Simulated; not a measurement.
# HgTi, r2SCAN +U with spin-orbit coupling: a self-consistent calculation at fixed positions

Program: an electronic-structure code (development build), plane waves with its own PAW datasets. The cell is strained, with displaced atoms. It was generated, and needn't be a real material.

## Input

Lengths are in Å, energies in eV and positions fractional. Keys for the starting density, mixing and convergence are left out.

```yaml
crystal:
  lattice:
    - [2.964749, 0.02971, 0.015961]
    - [0.02971, 2.980702, -0.033749]
    - [0.021435, -0.045324, 3.915494]
  atoms:
    - { symbol: Hg, position: [0.046733, 0.978016, 0.031142] }
    - { symbol: Ti, position: [0.511796, 0.393947, 0.37513] }
kpoints:
  mp_grid: { grid: [6, 6, 5], shift: [0.0, 0.0, 0.5] }
magnetization:
  noncollinear: true
  spin_orbit: true
scf:
  occupations: { method: fermi_dirac }
hamiltonian:
  pseudopotentials: { kind: paw_fr }
  xc: r2scan
  hubbard:
    projectors: all-electron-ortho-atomic
    sites: [{ species: Ti, l: d, u_eff: 1.87 }]
basis:
  ecutwfc: 500
```

## Result

- Free energy: -16302.8316 eV per cell, -8151.4158 eV per atom (its zero depends on the PAW datasets)
- Energy extrapolated to zero smearing: -16302.8121 eV per cell
- Valence electrons: 32
- k-points at the start of the run: 92
- Spin: spinor wavefunctions, with every site's spin moment under 0.01 μB

Electrons near each atom are the smooth valence density's integral over a sphere (radii in Å: Hg 1.40, Ti 1.40). The spheres may overlap, only waves up to 11 Å⁻¹ are summed, and the values aren't ionic charges.

| Atom | Electrons |
|---|---|
| Hg 1 | 19.18 |
| Ti 2 | 11.30 |

Eigenvalues of the Hubbard occupation matrices (spin and orbital together):

- Ti 2 3d: 0.25 0.25 0.25 0.25 0.28 0.28 0.34 0.34 0.52 0.52

Long-wave Fourier components of the smooth valence density, as its integral over the cell times exp(-iG·r), in electrons:

| h k l | d, Å | Re | Im |
|---|---|---|---|
| 0 0 1 | 3.914 | 8.50 | -9.15 |
| 0 1 0 | 2.980 | 6.67 | -2.77 |
| 1 0 0 | 2.964 | 4.69 | -3.06 |
| 0 1 -1 | 2.398 | 15.2 | 2.53 |
| 1 0 1 | 2.376 | 13.1 | -0.78 |
| 1 0 -1 | 2.350 | 13.4 | -5.34 |
| 0 1 1 | 2.345 | 10.3 | 5.14 |
| 1 1 0 | 2.123 | 12.5 | 1.55 |
| 1 -1 0 | 2.081 | 11.1 | -6.77 |
| 0 0 2 | 1.957 | 6.72 | 1.95 |
| 1 1 -1 | 1.873 | 2.55 | 1.10 |
| 1 1 1 | 1.860 | 5.46 | -6.66 |
| 1 -1 1 | 1.856 | 1.13 | -4.13 |
| 1 -1 -1 | 1.819 | 6.09 | 2.74 |

A later search on this cell and these settings reached a lower state, so the state above isn't the ground state.
